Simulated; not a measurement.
# H4Ca8N4, PBE: a self-consistent calculation at fixed positions

Program: an electronic-structure code (development build), plane waves with its own PAW datasets. The cell is a slab in vacuum. It was generated, and needn't be a real material.

## Input

Lengths are in Å, energies in eV and positions fractional. Keys for the starting density, mixing and convergence are left out.

```yaml
crystal:
  lattice:
    - [6.982806, 0.0, 0.0]
    - [3.679319, -6.120014, 0.0]
    - [0.0, 0.0, 13.619449]
  atoms:
    - { symbol: H, position: [0.275639, 0.240223, 0.365163] }
    - { symbol: H, position: [0.26695, 0.748371, 0.386953] }
    - { symbol: H, position: [0.141303, 0.097942, 0.153137] }
    - { symbol: H, position: [0.786027, 0.238832, 0.367998] }
    - { symbol: Ca, position: [0.301902, 0.278934, 0.053469] }
    - { symbol: Ca, position: [0.960842, 0.399857, 0.274709] }
    - { symbol: Ca, position: [0.4351, 0.426203, 0.25736] }
    - { symbol: Ca, position: [0.453073, 0.906778, 0.2718] }
    - { symbol: Ca, position: [0.284718, 0.777272, 0.05273] }
    - { symbol: Ca, position: [0.943924, 0.925807, 0.261889] }
    - { symbol: Ca, position: [0.778785, 0.299311, 0.058528] }
    - { symbol: Ca, position: [0.802515, 0.773741, 0.045463] }
    - { symbol: "N", position: [0.633699, 0.596989, 0.161375] }
    - { symbol: "N", position: [0.612209, 0.107328, 0.15522] }
    - { symbol: "N", position: [0.808753, 0.714421, 0.367514] }
    - { symbol: "N", position: [0.135172, 0.603159, 0.1605] }
kpoints:
  mp_grid: { grid: [3, 3, 1], shift: [0.0, 0.0, 0.0] }
magnetization:
  spin_polarized: false
scf:
  occupations: { method: fermi_dirac }
  lower_state_search: "off"
hamiltonian:
  pseudopotentials: { kind: paw }
  xc: pbe
basis:
  ecutwfc: 420
```

## Result

- Free energy: -16135.7783 eV per cell, -1008.4861 eV per atom (its zero depends on the PAW datasets)
- Energy extrapolated to zero smearing: -16135.5508 eV per cell
- Valence electrons: 104
- k-points at the start of the run: 5
- Spin: not polarised

Electrons near each atom are the smooth valence density's integral over a sphere (radii in Å: H 0.66, Ca 1.40, N 1.02). The spheres may overlap, only waves up to 11 Å⁻¹ are summed, and the values aren't ionic charges.

| Atom | Electrons |
|---|---|
| H 1 | 0.62 |
| H 2 | 0.56 |
| H 3 | 0.65 |
| H 4 | 0.60 |
| Ca 5 | 8.58 |
| Ca 6 | 8.56 |
| Ca 7 | 8.60 |
| Ca 8 | 8.48 |
| Ca 9 | 8.50 |
| Ca 10 | 8.52 |
| Ca 11 | 8.57 |
| Ca 12 | 8.49 |
| N 13 | 4.66 |
| N 14 | 4.68 |
| N 15 | 4.39 |
| N 16 | 4.69 |

Long-wave Fourier components of the smooth valence density, as the integral over the cell of the density times exp(-iG·r), in electrons:

| h k l | d, Å | Re | Im |
|---|---|---|---|
| 0 0 1 | 13.619 | 35.1 | -69.8 |
| 0 0 2 | 6.810 | -13.3 | -20.7 |
| 1 1 0 | 6.145 | -3.46 | 4.81 |
| 0 1 0 | 6.120 | -5.44 | 5.65 |
| 1 0 0 | 5.985 | -1.44 | 4.95 |
| 1 1 1 | 5.601 | 6.35 | 5.83 |
| 1 1 -1 | 5.601 | -0.33 | 1.52 |
| 0 1 1 | 5.582 | 1.25 | 2.98 |
| 0 1 -1 | 5.582 | -5.83 | -4.89 |
| 1 0 1 | 5.479 | 0.23 | 0.43 |
| 1 0 -1 | 5.479 | -7.03 | -2.18 |
| 1 1 2 | 4.562 | 4.67 | -5.88 |
| 1 1 -2 | 4.562 | -5.18 | 4.68 |
| 0 1 2 | 4.552 | -1.48 | 3.03 |

This state isn't known to be the ground state.
